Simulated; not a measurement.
# Pb2F2Br2, PBE: a self-consistent calculation at fixed positions

Program: an electronic-structure code (development build), plane waves with its own PAW datasets. The cell is a slab in vacuum. It was generated, and needn't be a real material.

## Input

Lengths are in Å, energies in eV and positions fractional. Keys for the starting density, mixing and convergence are left out.

```yaml
crystal:
  lattice:
    - [4.0593, 0.0, 0.0]
    - [-0.014349, -8.436093, 0.0]
    - [0.0, 0.0, 13.476411]
  atoms:
    - { symbol: Pb, position: [0.01263, 0.049038, 0.168553] }
    - { symbol: Pb, position: [0.511453, 0.632179, 0.19178] }
    - { symbol: F, position: [0.999379, 0.791363, 0.243508] }
    - { symbol: F, position: [0.498906, 0.897305, 0.107284] }
    - { symbol: Br, position: [0.986549, 0.630975, 0.022775] }
    - { symbol: Br, position: [0.512186, 0.286903, 0.073868] }
kpoints:
  mp_grid: { grid: [5, 2, 1], shift: [0.5, 0.5, 0.0] }
magnetization:
  spin_polarized: false
scf:
  occupations: { method: fermi_dirac }
  lower_state_search: "off"
hamiltonian:
  pseudopotentials: { kind: paw }
  xc: pbe
basis:
  ecutwfc: 420
```

## Result

- Free energy: -30998.7257 eV per cell, -5166.4543 eV per atom (its zero depends on the PAW datasets)
- Energy extrapolated to zero smearing: -30998.7257 eV per cell
- Valence electrons: 56
- k-points at the start of the run: 5
- Spin: not polarised

Electrons near each atom are the smooth valence density's integral over a sphere (radii in Å: Pb 1.40, F 0.96, Br 1.40). The spheres may overlap, only waves up to 11 Å⁻¹ are summed, and the values aren't ionic charges.

| Atom | Electrons |
|---|---|
| Pb 1 | 11.72 |
| Pb 2 | 11.74 |
| F 3 | 6.66 |
| F 4 | 6.63 |
| Br 5 | 5.99 |
| Br 6 | 6.00 |

Long-wave Fourier components of the smooth valence density, as the integral over the cell of the density times exp(-iG·r), in electrons:

| h k l | d, Å | Re | Im |
|---|---|---|---|
| 0 0 1 | 13.476 | 29.9 | -39.3 |
| 0 1 0 | 8.436 | 4.92 | 14.8 |
| 0 1 1 | 7.151 | 13.9 | -2.37 |
| 0 1 -1 | 7.151 | -10.6 | 10.3 |
| 0 0 2 | 6.738 | -10.9 | -31.7 |
| 0 1 2 | 5.265 | -0.91 | -16.2 |
| 0 1 -2 | 5.265 | -8.41 | -1.95 |
| 0 0 3 | 4.492 | -17.5 | -1.14 |
| 0 2 0 | 4.218 | -1.20 | -8.57 |
| 1 0 0 | 4.059 | -0.04 | 0.62 |
| 0 2 1 | 4.026 | -5.76 | -3.52 |
| 0 2 -1 | 4.026 | 7.25 | -4.05 |
| 0 1 3 | 3.965 | -16.8 | -6.52 |
| 0 1 -3 | 3.965 | 0.02 | -0.17 |

This state isn't known to be the ground state.
